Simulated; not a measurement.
# Y4Re4Pb2, r2SCAN: a self-consistent calculation at fixed positions

Program: an electronic-structure code (development build), plane waves with its own PAW datasets. The cell is a known structure type with other elements put in, at an estimated volume. It was generated, and needn't be a real material.

## Input

Lengths are in Å, energies in eV and positions fractional. Keys for the starting density, mixing and convergence are left out.

```yaml
crystal:
  lattice:
    - [7.690367, 0.0, 0.0]
    - [0.0, 7.690367, 0.0]
    - [0.0, 0.0, 3.660842]
  atoms:
    - { symbol: "Y", position: [0.1734, 0.6734, 0.5] }
    - { symbol: "Y", position: [0.3266, 0.1734, 0.5] }
    - { symbol: "Y", position: [0.8266, 0.3266, 0.5] }
    - { symbol: "Y", position: [0.6734, 0.8266, 0.5] }
    - { symbol: Re, position: [0.3749, 0.8749, 0.0] }
    - { symbol: Re, position: [0.1251, 0.3749, 0.0] }
    - { symbol: Re, position: [0.6251, 0.1251, 0.0] }
    - { symbol: Re, position: [0.8749, 0.6251, 0.0] }
    - { symbol: Pb, position: [0.0, 0.0, 0.0] }
    - { symbol: Pb, position: [0.5, 0.5, 0.0] }
kpoints:
  mp_grid: { grid: [3, 3, 5], shift: [0.5, 0.5, 0.0] }
magnetization:
  spin_polarized: false
scf:
  occupations: { method: fermi_dirac, width: 0.1378 }
  lower_state_search: "off"
hamiltonian:
  pseudopotentials: { kind: paw }
  xc: r2scan
basis:
  ecutwfc: 500
```

## Result

- Free energy: -82799.8040 eV per cell, -8279.9804 eV per atom (its zero depends on the PAW datasets)
- Energy extrapolated to zero smearing: -82799.4234 eV per cell
- Valence electrons: 132
- k-points at the start of the run: 9
- Spin: not polarised

Electrons near each atom are the smooth valence density's integral over a sphere (radii in Å: Y 1.40, Re 1.40, Pb 1.40). The spheres may overlap, only waves up to 11 Å⁻¹ are summed, and the values aren't ionic charges.

| Atom | Electrons |
|---|---|
| Y 1 | 9.10 |
| Y 2 | 9.10 |
| Y 3 | 9.10 |
| Y 4 | 9.10 |
| Re 5 | 13.67 |
| Re 6 | 13.67 |
| Re 7 | 13.67 |
| Re 8 | 13.67 |
| Pb 9 | 12.15 |
| Pb 10 | 12.15 |

Long-wave Fourier components of the smooth valence density, as its integral over the cell times exp(-iG·r), in electrons:

| h k l | d, Å | Re | Im |
|---|---|---|---|
| 1 1 0 | 5.438 | -9.55 | 0.00 |
| 1 -1 0 | 5.438 | -9.55 | 0.00 |
| 0 2 0 | 3.845 | 3.15 | 0.00 |
| 2 0 0 | 3.845 | 3.15 | 0.00 |
| 0 0 1 | 3.661 | 31.8 | 0.00 |
| 1 2 0 | 3.439 | 9.08 | 0.00 |
| 1 -2 0 | 3.439 | -9.08 | 0.00 |
| 2 1 0 | 3.439 | -9.08 | 0.00 |
| 2 -1 0 | 3.439 | 9.08 | 0.00 |
| 1 1 1 | 3.037 | 3.15 | 0.00 |
| 1 1 -1 | 3.037 | 3.15 | 0.00 |
| 1 -1 1 | 3.037 | 3.15 | 0.00 |
| 1 -1 -1 | 3.037 | 3.15 | 0.00 |
| 2 2 0 | 2.719 | 19.5 | 0.00 |

This state isn't known to be the ground state.
